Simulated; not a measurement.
# Li8Zn4Si4, a composed functional: a self-consistent calculation at fixed positions

Program: an electronic-structure code (development build), plane waves with its own PAW datasets. The cell is a crystal's, with a point defect. It was generated, and needn't be a real material.

## Input

Lengths are in Å, energies in eV and positions fractional. Keys for the starting density, mixing and convergence are left out.

```yaml
crystal:
  lattice:
    - [4.101457, -0.007761, -0.003658]
    - [-2.057449, 3.569656, 0.009724]
    - [-0.014169, 0.035306, 16.014939]
  atoms:
    - { symbol: Li, position: [0.248135, 0.638329, 0.041014] }
    - { symbol: Li, position: [0.619536, 0.317254, 0.952868] }
    - { symbol: Zn, position: [0.009341, 0.012543, 0.383778] }
    - { symbol: Si, position: [0.986172, 0.905454, 0.618289] }
    - { symbol: Li, position: [0.370427, 0.666653, 0.555114] }
    - { symbol: Li, position: [0.679671, 0.317588, 0.453749] }
    - { symbol: Zn, position: [0.012762, 0.952459, 0.144355] }
    - { symbol: Zn, position: [0.937575, 0.970091, 0.881762] }
    - { symbol: Si, position: [0.312169, 0.691464, 0.870167] }
    - { symbol: Si, position: [0.661724, 0.355948, 0.124883] }
    - { symbol: Li, position: [0.360371, 0.753074, 0.7187] }
    - { symbol: Li, position: [0.670062, 0.344801, 0.28066] }
    - { symbol: Li, position: [0.341711, 0.69661, 0.209485] }
    - { symbol: Li, position: [0.617317, 0.343864, 0.797035] }
    - { symbol: Zn, position: [0.297162, 0.647518, 0.356721] }
    - { symbol: Si, position: [0.623248, 0.364233, 0.630962] }
kpoints:
  mp_grid: { grid: [5, 5, 2], shift: [0.5, 0.0, 0.0] }
magnetization:
  spin_polarized: false
scf:
  occupations: { method: cold, width: 0.0101 }
  lower_state_search: "off"
hamiltonian:
  pseudopotentials: { kind: paw }
  xc: { exchange: r2scan, correlation: pbe }
basis:
  ecutwfc: 500
```

## Result

- Free energy: -17498.0563 eV per cell, -1093.6285 eV per atom (its zero depends on the PAW datasets)
- Energy extrapolated to zero smearing: -17498.0562 eV per cell
- Valence electrons: 88
- k-points at the start of the run: 26
- Spin: not polarised

Electrons near each atom are the smooth valence density's integral over a sphere (radii in Å: Li 1.40, Zn 1.40, Si 1.40). The spheres may overlap, only waves up to 11 Å⁻¹ are summed, and the values aren't ionic charges.

| Atom | Electrons |
|---|---|
| Li 1 | 2.79 |
| Li 2 | 2.90 |
| Zn 3 | 11.39 |
| Si 4 | 3.70 |
| Li 5 | 3.04 |
| Li 6 | 2.77 |
| Zn 7 | 11.59 |
| Zn 8 | 11.57 |
| Si 9 | 3.62 |
| Si 10 | 3.61 |
| Li 11 | 2.96 |
| Li 12 | 2.88 |
| Li 13 | 3.04 |
| Li 14 | 2.90 |
| Zn 15 | 11.48 |
| Si 16 | 3.78 |

Long-wave Fourier components of the smooth valence density, as the integral over the cell of the density times exp(-iG·r), in electrons:

| h k l | d, Å | Re | Im |
|---|---|---|---|
| 0 0 1 | 16.015 | 0.28 | -12.8 |
| 0 0 2 | 8.007 | -3.98 | 15.9 |
| 0 0 3 | 5.338 | -1.07 | -4.73 |
| 0 0 4 | 4.004 | -36.0 | 3.56 |
| 0 1 0 | 3.566 | 13.0 | 11.3 |
| 1 -1 0 | 3.561 | 12.6 | 1.96 |
| 1 0 0 | 3.550 | 14.4 | -5.79 |
| 0 1 1 | 3.484 | 10.7 | -2.60 |
| 1 -1 -1 | 3.479 | 3.86 | -3.68 |
| 0 1 -1 | 3.477 | 2.63 | 0.40 |
| 1 -1 1 | 3.474 | 7.87 | -6.56 |
| 1 0 1 | 3.466 | -2.88 | -0.46 |
| 1 0 -1 | 3.465 | 14.2 | 12.4 |
| 0 1 2 | 3.263 | -0.60 | 0.87 |

This state isn't known to be the ground state.
